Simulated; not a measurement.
# Ca2Cr2O8, PBE: a self-consistent calculation at fixed positions

Program: an electronic-structure code (development build), plane waves with its own PAW datasets. The cell matches entry 1010939 of the Crystallography Open Database, at 0.980 times its volume per atom.

## Input

Lengths are in Å, energies in eV and positions fractional. Keys for the starting density, mixing and convergence are left out.

```yaml
crystal:
  lattice:
    - [-3.600838, 3.600838, 3.148871]
    - [3.600838, -3.600838, 3.148871]
    - [3.600838, 3.600838, -3.148871]
  atoms:
    - { symbol: Ca, position: [0.0, 0.0, 0.0] }
    - { symbol: Ca, position: [0.75, 0.25, 0.5] }
    - { symbol: Cr, position: [0.5, 0.5, 0.0] }
    - { symbol: Cr, position: [0.25, 0.75, 0.5] }
    - { symbol: O, position: [0.51, 0.34, 0.17] }
    - { symbol: O, position: [0.09, 0.42, 0.33] }
    - { symbol: O, position: [0.17, 0.34, 0.83] }
    - { symbol: O, position: [0.09, 0.76, 0.67] }
    - { symbol: O, position: [0.24, 0.91, 0.33] }
    - { symbol: O, position: [0.66, 0.49, 0.83] }
    - { symbol: O, position: [0.58, 0.91, 0.67] }
    - { symbol: O, position: [0.66, 0.83, 0.17] }
kpoints:
  mp_grid: { grid: [4, 4, 4], shift: [0.0, 0.0, 0.0] }
magnetization:
  spin_polarized: false
scf:
  occupations: { method: fermi_dirac }
  lower_state_search: "off"
hamiltonian:
  pseudopotentials: { kind: paw }
  xc: pbe
basis:
  ecutwfc: 420
```

## Result

- Free energy: -14936.7338 eV per cell, -1244.7278 eV per atom (its zero depends on the PAW datasets)
- Energy extrapolated to zero smearing: -14936.7338 eV per cell
- Valence electrons: 96
- k-points at the start of the run: 13
- Spin: not polarised

Electrons near each atom are the smooth valence density's integral over a sphere (radii in Å: Ca 1.40, Cr 1.40, O 0.95). The spheres may overlap, only waves up to 11 Å⁻¹ are summed, and the values aren't ionic charges.

| Atom | Electrons |
|---|---|
| Ca 1 | 8.47 |
| Ca 2 | 8.47 |
| Cr 3 | 17.96 |
| Cr 4 | 17.96 |
| O 5 | 5.80 |
| O 6 | 5.80 |
| O 7 | 5.80 |
| O 8 | 5.80 |
| O 9 | 5.80 |
| O 10 | 5.80 |
| O 11 | 5.80 |
| O 12 | 5.80 |

Long-wave Fourier components of the smooth valence density, as its integral over the cell times exp(-iG·r), in electrons:

| h k l | d, Å | Re | Im |
|---|---|---|---|
| 0 1 -1 | 4.741 | -7.79 | -7.79 |
| 1 0 0 | 4.741 | -7.79 | -7.79 |
| 1 0 -1 | 4.741 | -7.79 | 7.79 |
| 0 1 0 | 4.741 | -7.79 | 7.79 |
| 1 -1 1 | 3.601 | 42.3 | 0.00 |
| 1 -1 -1 | 3.601 | 42.3 | 0.00 |
| 1 0 1 | 2.868 | -10.7 | 10.7 |
| 0 1 1 | 2.868 | -10.7 | -10.7 |
| 0 1 -2 | 2.868 | -10.7 | 10.7 |
| 1 0 -2 | 2.868 | -10.7 | -10.7 |
| 1 -2 0 | 2.868 | -10.7 | 10.7 |
| 1 -2 1 | 2.868 | -10.7 | -10.7 |
| 2 -1 0 | 2.868 | -10.7 | 10.7 |
| 2 -1 -1 | 2.868 | -10.7 | -10.7 |

This state isn't known to be the ground state.
